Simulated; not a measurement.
# Ag4I4GeLiSn, PBE: a self-consistent calculation at fixed positions

Program: an electronic-structure code (development build), plane waves with its own PAW datasets. The cell is a stack of two films. It was generated, and needn't be a real material.

## Input

Lengths are in Å, energies in eV and positions fractional. Keys for the starting density, mixing and convergence are left out.

```yaml
crystal:
  lattice:
    - [4.603069, -0.01194, -0.012589]
    - [2.311875, -3.968541, -0.013288]
    - [-0.053127, 0.034081, 19.170656]
  atoms:
    - { symbol: Ag, position: [0.369082, 0.956673, 0.076252] }
    - { symbol: Ag, position: [0.711449, 0.232154, 0.242479] }
    - { symbol: Ag, position: [0.02722, 0.559559, 0.441839] }
    - { symbol: Ag, position: [0.350675, 0.987333, 0.655494] }
    - { symbol: I, position: [0.680469, 0.265003, 0.117198] }
    - { symbol: I, position: [0.104806, 0.553904, 0.317817] }
    - { symbol: I, position: [0.394389, 0.932878, 0.513827] }
    - { symbol: I, position: [0.66309, 0.29956, 0.698137] }
    - { symbol: Ge, position: [0.223181, 0.947664, 0.873818] }
    - { symbol: Li, position: [0.600242, 0.203005, 0.94904] }
    - { symbol: Sn, position: [0.827909, 0.735168, 0.830605] }
kpoints:
  mp_grid: { grid: [5, 5, 1], shift: [0.5, 0.5, 0.0] }
magnetization:
  spin_polarized: false
scf:
  occupations: { method: fermi_dirac, width: 0.1101 }
  lower_state_search: "off"
hamiltonian:
  pseudopotentials: { kind: paw }
  xc: pbe
basis:
  ecutwfc: 420
```

## Result

- Free energy: -70937.2503 eV per cell, -6448.8409 eV per atom (its zero depends on the PAW datasets)
- Energy extrapolated to zero smearing: -70937.1880 eV per cell
- Valence electrons: 175
- k-points at the start of the run: 13
- Spin: not polarised

Electrons near each atom are the smooth valence density's integral over a sphere (radii in Å: Ag 1.40, I 1.40, Ge 1.40, Li 1.40, Sn 1.40). The spheres may overlap, only waves up to 11 Å⁻¹ are summed, and the values aren't ionic charges.

| Atom | Electrons |
|---|---|
| Ag 1 | 18.02 |
| Ag 2 | 18.10 |
| Ag 3 | 18.13 |
| Ag 4 | 18.08 |
| I 5 | 15.27 |
| I 6 | 15.21 |
| I 7 | 15.12 |
| I 8 | 15.14 |
| Ge 9 | 12.81 |
| Li 10 | 2.40 |
| Sn 11 | 12.23 |

Long-wave Fourier components of the smooth valence density, as its integral over the cell times exp(-iG·r), in electrons:

| h k l | d, Å | Re | Im |
|---|---|---|---|
| 0 0 1 | 19.170 | -7.92 | -4.88 |
| 0 0 2 | 9.585 | -11.7 | -11.4 |
| 0 0 3 | 6.390 | -7.65 | -13.5 |
| 0 0 4 | 4.793 | -14.2 | -0.64 |
| 1 1 0 | 3.989 | -5.46 | -10.6 |
| 1 0 0 | 3.971 | -14.5 | -5.45 |
| 0 1 0 | 3.962 | 21.8 | -7.50 |
| 1 1 -1 | 3.911 | -1.76 | 1.43 |
| 1 1 1 | 3.901 | 49.2 | -13.5 |
| 1 0 -1 | 3.891 | -21.3 | 24.8 |
| 1 0 1 | 3.886 | -2.52 | 1.59 |
| 0 1 -1 | 3.883 | 34.7 | -33.6 |
| 0 1 1 | 3.878 | 2.57 | 14.9 |
| 0 0 5 | 3.834 | -51.6 | -49.5 |

This state isn't known to be the ground state.
